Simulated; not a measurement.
# Cl10Li2Tm4, r2SCAN: a self-consistent calculation at fixed positions

Program: an electronic-structure code (development build), plane waves with its own PAW datasets. The cell is strained, with displaced atoms. It was generated, and needn't be a real material.

## Input

Lengths are in Å, energies in eV and positions fractional. Keys for the starting density, mixing and convergence are left out.

```yaml
crystal:
  lattice:
    - [-0.001266, 6.408536, -0.001075]
    - [7.543966, -3.205756, -0.002821]
    - [0.684261, 0.001041, -7.007556]
  atoms:
    - { symbol: Cl, position: [0.247457, 0.428851, 0.702764] }
    - { symbol: Cl, position: [0.894082, 0.567323, 0.808245] }
    - { symbol: Cl, position: [0.748183, 0.604854, 0.290041] }
    - { symbol: Cl, position: [0.172867, 0.44146, 0.192363] }
    - { symbol: Cl, position: [0.526567, 0.811371, 0.91351] }
    - { symbol: Cl, position: [0.689051, 0.184896, 0.614727] }
    - { symbol: Cl, position: [0.401243, 0.152438, 0.098529] }
    - { symbol: Cl, position: [0.301829, 0.837313, 0.430191] }
    - { symbol: Cl, position: [0.070298, 0.994686, 0.792973] }
    - { symbol: Cl, position: [0.964167, 0.014024, 0.238297] }
    - { symbol: Li, position: [0.524915, 0.502894, 0.967625] }
    - { symbol: Li, position: [0.975897, 0.471615, 0.515838] }
    - { symbol: Tm, position: [0.666528, 0.821861, 0.498755] }
    - { symbol: Tm, position: [0.896352, 0.195085, 0.912774] }
    - { symbol: Tm, position: [0.324626, 0.235694, 0.394014] }
    - { symbol: Tm, position: [0.113315, 0.802176, 0.058052] }
kpoints:
  mp_grid: { grid: [3, 3, 3], shift: [0.0, 0.0, 0.5] }
magnetization:
  spin_polarized: false
scf:
  occupations: { method: fermi_dirac }
  lower_state_search: standard
hamiltonian:
  pseudopotentials: { kind: paw }
  xc: r2scan
total_charge: -1
basis:
  ecutwfc: 500
```

## Result

- Free energy: -62959.0248 eV per cell, -3934.9391 eV per atom (its zero depends on the PAW datasets)
- Energy extrapolated to zero smearing: -62958.4896 eV per cell
- Valence electrons: 169
- k-points at the start of the run: 14
- Spin: not polarised

Electrons near each atom are the smooth valence density's integral over a sphere (radii in Å: Cl 1.28, Li 1.40, Tm 1.40). The spheres may overlap, only waves up to 11 Å⁻¹ are summed, and the values aren't ionic charges.

| Atom | Electrons |
|---|---|
| Cl 1 | 6.34 |
| Cl 2 | 6.33 |
| Cl 3 | 6.34 |
| Cl 4 | 6.34 |
| Cl 5 | 6.29 |
| Cl 6 | 6.37 |
| Cl 7 | 6.43 |
| Cl 8 | 6.37 |
| Cl 9 | 6.44 |
| Cl 10 | 6.46 |
| Li 11 | 2.65 |
| Li 12 | 2.87 |
| Tm 13 | 21.11 |
| Tm 14 | 21.13 |
| Tm 15 | 21.17 |
| Tm 16 | 21.15 |

Long-wave Fourier components of the smooth valence density, as its integral over the cell times exp(-iG·r), in electrons:

| h k l | d, Å | Re | Im |
|---|---|---|---|
| 0 1 0 | 7.507 | 22.2 | -0.92 |
| 0 0 1 | 7.007 | 3.30 | -8.09 |
| 1 -1 0 | 5.895 | 15.5 | 5.55 |
| 1 0 0 | 5.893 | 16.0 | -6.20 |
| 0 1 1 | 5.392 | 8.04 | -1.84 |
| 0 1 -1 | 4.890 | -2.77 | 1.77 |
| 1 0 1 | 4.598 | 15.0 | 1.85 |
| 1 -1 -1 | 4.598 | -0.26 | 6.66 |
| 1 -1 1 | 4.429 | -46.8 | -24.1 |
| 1 0 -1 | 4.427 | 59.3 | -14.8 |
| 1 -2 0 | 3.945 | -5.42 | 10.3 |
| 1 1 0 | 3.944 | -8.73 | 2.13 |
| 0 2 0 | 3.754 | -43.0 | 8.92 |
| 1 -2 -1 | 3.557 | -56.2 | 2.12 |

This state isn't known to be the ground state.
